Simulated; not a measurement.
# Ir2As4, r2SCAN: a self-consistent calculation at fixed positions

Program: an electronic-structure code (development build), plane waves with its own PAW datasets. The cell is a known structure type with other elements put in, at an estimated volume. It was generated, and needn't be a real material.

## Input

Lengths are in Å, energies in eV and positions fractional. Keys for the starting density, mixing and convergence are left out.

```yaml
crystal:
  lattice:
    - [5.48305922, 0.0, 0.0]
    - [0.0, 6.24623629, 0.0]
    - [0.0, 0.0, 2.99866651]
  atoms:
    - { symbol: Ir, position: [0.0, 0.0, 0.0] }
    - { symbol: Ir, position: [0.5, 0.5, 0.5] }
    - { symbol: As, position: [0.17, 0.3666, 0.0] }
    - { symbol: As, position: [0.83, 0.6334, 0.0] }
    - { symbol: As, position: [0.67, 0.1334, 0.5] }
    - { symbol: As, position: [0.33, 0.8666, 0.5] }
kpoints:
  mp_grid: { grid: [4, 3, 6], shift: [0.5, 0.0, 0.0] }
magnetization:
  spin_polarized: false
scf:
  occupations: { method: fermi_dirac, width: 0.0141 }
  lower_state_search: "off"
hamiltonian:
  pseudopotentials: { kind: paw }
  xc: r2scan
basis:
  ecutwfc: 500
```

## Result

- Free energy: -43357.7562 eV per cell, -7226.2927 eV per atom (its zero depends on the PAW datasets)
- Energy extrapolated to zero smearing: -43357.7548 eV per cell
- Valence electrons: 94
- k-points at the start of the run: 16
- Spin: not polarised

Electrons near each atom are the smooth valence density's integral over a sphere (radii in Å: Ir 1.40, As 1.40). The spheres may overlap, only waves up to 11 Å⁻¹ are summed, and the values aren't ionic charges.

| Atom | Electrons |
|---|---|
| Ir 1 | 16.27 |
| Ir 2 | 16.27 |
| As 3 | 14.31 |
| As 4 | 14.31 |
| As 5 | 14.31 |
| As 6 | 14.31 |

Long-wave Fourier components of the smooth valence density, as the integral over the cell of the density times exp(-iG·r), in electrons:

| h k l | d, Å | Re | Im |
|---|---|---|---|
| 1 1 0 | 4.121 | 10.1 | 0.00 |
| 1 -1 0 | 4.121 | 10.1 | 0.00 |
| 0 2 0 | 3.123 | 16.4 | 0.00 |
| 2 0 0 | 2.741 | -2.04 | 0.00 |
| 1 2 0 | 2.714 | 32.5 | 0.00 |
| 1 -2 0 | 2.714 | -32.5 | 0.00 |
| 0 1 1 | 2.703 | -7.11 | 0.00 |
| 0 1 -1 | 2.703 | -7.11 | 0.00 |
| 1 0 1 | 2.631 | 35.0 | 0.00 |
| 1 0 -1 | 2.631 | 35.0 | 0.00 |
| 2 1 0 | 2.510 | -22.2 | 0.00 |
| 2 -1 0 | 2.510 | 22.2 | 0.00 |
| 1 1 1 | 2.425 | -22.3 | 0.00 |
| 1 1 -1 | 2.425 | -22.3 | 0.00 |

This state isn't known to be the ground state.
